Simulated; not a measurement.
# In5AgSe8, a composed functional: a self-consistent calculation at fixed positions

Program: an electronic-structure code (development build), plane waves with its own PAW datasets. The cell is a slab in vacuum. It was generated, and needn't be a real material.

## Input

Lengths are in Å, energies in eV and positions fractional. Keys for the starting density, mixing and convergence are left out.

```yaml
crystal:
  lattice:
    - [7.989914, 0.0, 0.0]
    - [-0.129673, -12.000153, 0.0]
    - [0.0, 0.0, 19.64315984]
  atoms:
    - { symbol: In, position: [0.379055, 0.240366, 0.54558434] }
    - { symbol: In, position: [0.884655, 0.722279, 0.56328811] }
    - { symbol: In, position: [0.373653, 0.740299, 0.56512536] }
    - { symbol: In, position: [0.858089, 0.22573, 0.55142233] }
    - { symbol: Ag, position: [0.141245, 0.499457, 0.44956722] }
    - { symbol: In, position: [0.598571, 0.002633, 0.43272061] }
    - { symbol: Se, position: [0.33797, 0.116524, 0.44562524] }
    - { symbol: Se, position: [0.62981, 0.87006, 0.5672794] }
    - { symbol: Se, position: [0.869437, 0.120723, 0.45482094] }
    - { symbol: Se, position: [0.113899, 0.883487, 0.5474763] }
    - { symbol: Se, position: [0.836081, 0.607943, 0.44406966] }
    - { symbol: Se, position: [0.11036, 0.376033, 0.56103748] }
    - { symbol: Se, position: [0.368054, 0.604522, 0.45522216] }
    - { symbol: Se, position: [0.614729, 0.373108, 0.530142] }
kpoints:
  mp_grid: { grid: [3, 2, 1], shift: [0.0, 0.0, 0.0] }
magnetization:
  spin_polarized: false
scf:
  occupations: { method: fermi_dirac, width: 0.0523 }
  lower_state_search: "off"
hamiltonian:
  pseudopotentials: { kind: paw }
  xc: { exchange: r2scan, correlation: pbe }
efield:
  axis: 3
  dipole_correction: true
basis:
  ecutwfc: 500
```

## Result

- Free energy: -79480.1743 eV per cell, -5677.1553 eV per atom (its zero depends on the PAW datasets)
- Energy extrapolated to zero smearing: -79480.1433 eV per cell
- Valence electrons: 212
- k-points at the start of the run: 4
- Spin: not polarised

Electrons near each atom are the smooth valence density's integral over a sphere (radii in Å: In 1.40, Ag 1.40, Se 1.40). The spheres may overlap, only waves up to 11 Å⁻¹ are summed, and the values aren't ionic charges.

| Atom | Electrons |
|---|---|
| In 1 | 11.41 |
| In 2 | 11.24 |
| In 3 | 11.28 |
| In 4 | 11.47 |
| Ag 5 | 18.16 |
| In 6 | 11.31 |
| Se 7 | 15.05 |
| Se 8 | 14.98 |
| Se 9 | 15.16 |
| Se 10 | 14.86 |
| Se 11 | 14.78 |
| Se 12 | 14.95 |
| Se 13 | 15.10 |
| Se 14 | 14.97 |

Long-wave Fourier components of the smooth valence density, as its integral over the cell times exp(-iG·r), in electrons:

| h k l | d, Å | Re | Im |
|---|---|---|---|
| 0 0 1 | 19.643 | -197 | 6.94 |
| 0 1 0 | 12.000 | -7.68 | -2.48 |
| 0 1 1 | 10.240 | 3.80 | 6.19 |
| 0 1 -1 | 10.240 | 12.3 | 1.09 |
| 0 0 2 | 9.822 | 157 | -11.8 |
| 1 0 0 | 7.989 | 2.45 | -5.14 |
| 0 1 2 | 7.601 | -1.95 | -11.6 |
| 0 1 -2 | 7.601 | -15.9 | -1.71 |
| 1 0 1 | 7.401 | -3.91 | 6.79 |
| 1 0 -1 | 7.401 | -0.91 | 3.44 |
| 1 -1 0 | 6.684 | -14.2 | 18.3 |
| 1 1 0 | 6.617 | -17.2 | 15.9 |
| 0 0 3 | 6.548 | -101 | 13.3 |
| 1 -1 1 | 6.327 | 13.5 | -11.4 |

This state isn't known to be the ground state.
